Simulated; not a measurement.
# NBrH4, PBE +U: a self-consistent calculation at fixed positions

Program: an electronic-structure code (development build), plane waves with its own PAW datasets. The cell matches entry 1008127 of the Crystallography Open Database, at 0.978 times its volume per atom.

## Input

Lengths are in Å, energies in eV and positions fractional. Keys for the starting density, mixing and convergence are left out.

```yaml
crystal:
  lattice:
    - [3.970182, 0.0, 0.0]
    - [0.0, 3.970182, 0.0]
    - [0.0, 0.0, 3.970182]
  atoms:
    - { symbol: "N", position: [0.0, 0.0, 0.0] }
    - { symbol: Br, position: [0.5, 0.5, 0.5] }
    - { symbol: H, position: [0.148, 0.148, 0.148] }
    - { symbol: H, position: [0.148, 0.852, 0.852] }
    - { symbol: H, position: [0.852, 0.852, 0.148] }
    - { symbol: H, position: [0.852, 0.148, 0.852] }
kpoints:
  mp_grid: { grid: [5, 5, 5], shift: [0.0, 0.0, 0.0] }
magnetization:
  spin_polarized: false
scf:
  occupations: { method: fermi_dirac, width: 0.0622 }
  lower_state_search: "off"
hamiltonian:
  pseudopotentials: { kind: paw }
  xc: pbe
  hubbard:
    projectors: all-electron-ortho-atomic
    sites: [{ species: Br, l: p, u_eff: 4.42 }]
basis:
  ecutwfc: 420
```

## Result

- Free energy: -3233.2064 eV per cell, -538.8677 eV per atom (its zero depends on the PAW datasets)
- Energy extrapolated to zero smearing: -3233.2064 eV per cell
- Valence electrons: 16
- k-points at the start of the run: 10
- Spin: not polarised

Electrons near each atom are the smooth valence density's integral over a sphere (radii in Å: N 1.02, Br 1.40, H 0.66). The spheres may overlap, only waves up to 11 Å⁻¹ are summed, and the values aren't ionic charges.

| Atom | Electrons |
|---|---|
| N 1 | 5.70 |
| Br 2 | 6.19 |
| H 3 | 0.94 |
| H 4 | 0.94 |
| H 5 | 0.94 |
| H 6 | 0.94 |

Eigenvalues of the Hubbard occupation matrices (for one spin):

- Br 2 4p: 0.96 0.96 0.96

Long-wave Fourier components of the smooth valence density, as its integral over the cell times exp(-iG·r), in electrons:

| h k l | d, Å | Re | Im |
|---|---|---|---|
| 0 0 1 | 3.970 | 1.21 | 0.00 |
| 0 1 0 | 3.970 | 1.21 | 0.00 |
| 1 0 0 | 3.970 | 1.21 | 0.00 |
| 0 1 1 | 2.807 | 6.59 | 0.00 |
| 0 1 -1 | 2.807 | 6.59 | 0.00 |
| 1 0 1 | 2.807 | 6.59 | 0.00 |
| 1 0 -1 | 2.807 | 6.59 | 0.00 |
| 1 1 0 | 2.807 | 6.59 | 0.00 |
| 1 -1 0 | 2.807 | 6.59 | 0.00 |
| 1 1 1 | 2.292 | 1.67 | 0.81 |
| 1 1 -1 | 2.292 | 1.67 | -0.81 |
| 1 -1 1 | 2.292 | 1.67 | -0.81 |
| 1 -1 -1 | 2.292 | 1.67 | 0.81 |
| 0 0 2 | 1.985 | 2.55 | 0.00 |

This state isn't known to be the ground state.
